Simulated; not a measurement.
# S2BiTl, PBE: a self-consistent calculation at fixed positions

Program: an electronic-structure code (development build), plane waves with its own PAW datasets. The cell is a crystal's, with a point defect. It was generated, and needn't be a real material.

## Input

Lengths are in Å, energies in eV and positions fractional. Keys for the starting density, mixing and convergence are left out.

```yaml
crystal:
  lattice:
    - [1.221255, -4.168297, 0.003303]
    - [1.239367, -1.901199, -3.728317]
    - [7.879709, -0.003681, -0.040376]
  atoms:
    - { symbol: S, position: [0.526242, 0.519249, 0.507379] }
    - { symbol: Bi, position: [0.834046, 0.693189, 0.745569] }
    - { symbol: S, position: [0.271995, 0.248406, 0.265075] }
    - { symbol: Tl, position: [0.992234, 0.032691, 0.013816] }
kpoints:
  mp_grid: { grid: [5, 5, 3], shift: [0.0, 0.0, 0.0] }
magnetization:
  spin_polarized: false
scf:
  occupations: { method: fermi_dirac }
  lower_state_search: "off"
hamiltonian:
  pseudopotentials: { kind: paw }
  xc: pbe
basis:
  ecutwfc: 420
```

## Result

- Free energy: -25643.5640 eV per cell, -6410.8910 eV per atom (its zero depends on the PAW datasets)
- Energy extrapolated to zero smearing: -25643.5470 eV per cell
- Valence electrons: 40
- k-points at the start of the run: 38
- Spin: not polarised

Electrons near each atom are the smooth valence density's integral over a sphere (radii in Å: S 1.32, Bi 1.40, Tl 1.40). The spheres may overlap, only waves up to 11 Å⁻¹ are summed, and the values aren't ionic charges.

| Atom | Electrons |
|---|---|
| S 1 | 4.90 |
| Bi 2 | 12.64 |
| S 3 | 4.94 |
| Tl 4 | 11.18 |

Long-wave Fourier components of the smooth valence density, as its integral over the cell times exp(-iG·r), in electrons:

| h k l | d, Å | Re | Im |
|---|---|---|---|
| 0 0 1 | 7.440 | 5.29 | 7.08 |
| 0 1 0 | 3.726 | 1.48 | 4.08 |
| 1 1 1 | 3.721 | 4.26 | -6.88 |
| 0 0 2 | 3.720 | -1.31 | -1.67 |
| 1 0 0 | 3.716 | 9.24 | 5.71 |
| 0 1 1 | 3.599 | -0.88 | -6.11 |
| 1 0 1 | 3.570 | -0.01 | 4.18 |
| 1 1 0 | 3.557 | -1.20 | -0.18 |
| 1 1 2 | 3.139 | 20.2 | -5.14 |
| 1 0 -1 | 3.123 | 19.5 | -3.80 |
| 0 1 -1 | 3.116 | 20.2 | 1.84 |
| 0 1 2 | 2.904 | 7.30 | -6.43 |
| 1 0 2 | 2.879 | 1.59 | -4.52 |
| 1 1 -1 | 2.863 | 5.58 | 4.95 |

This state isn't known to be the ground state.
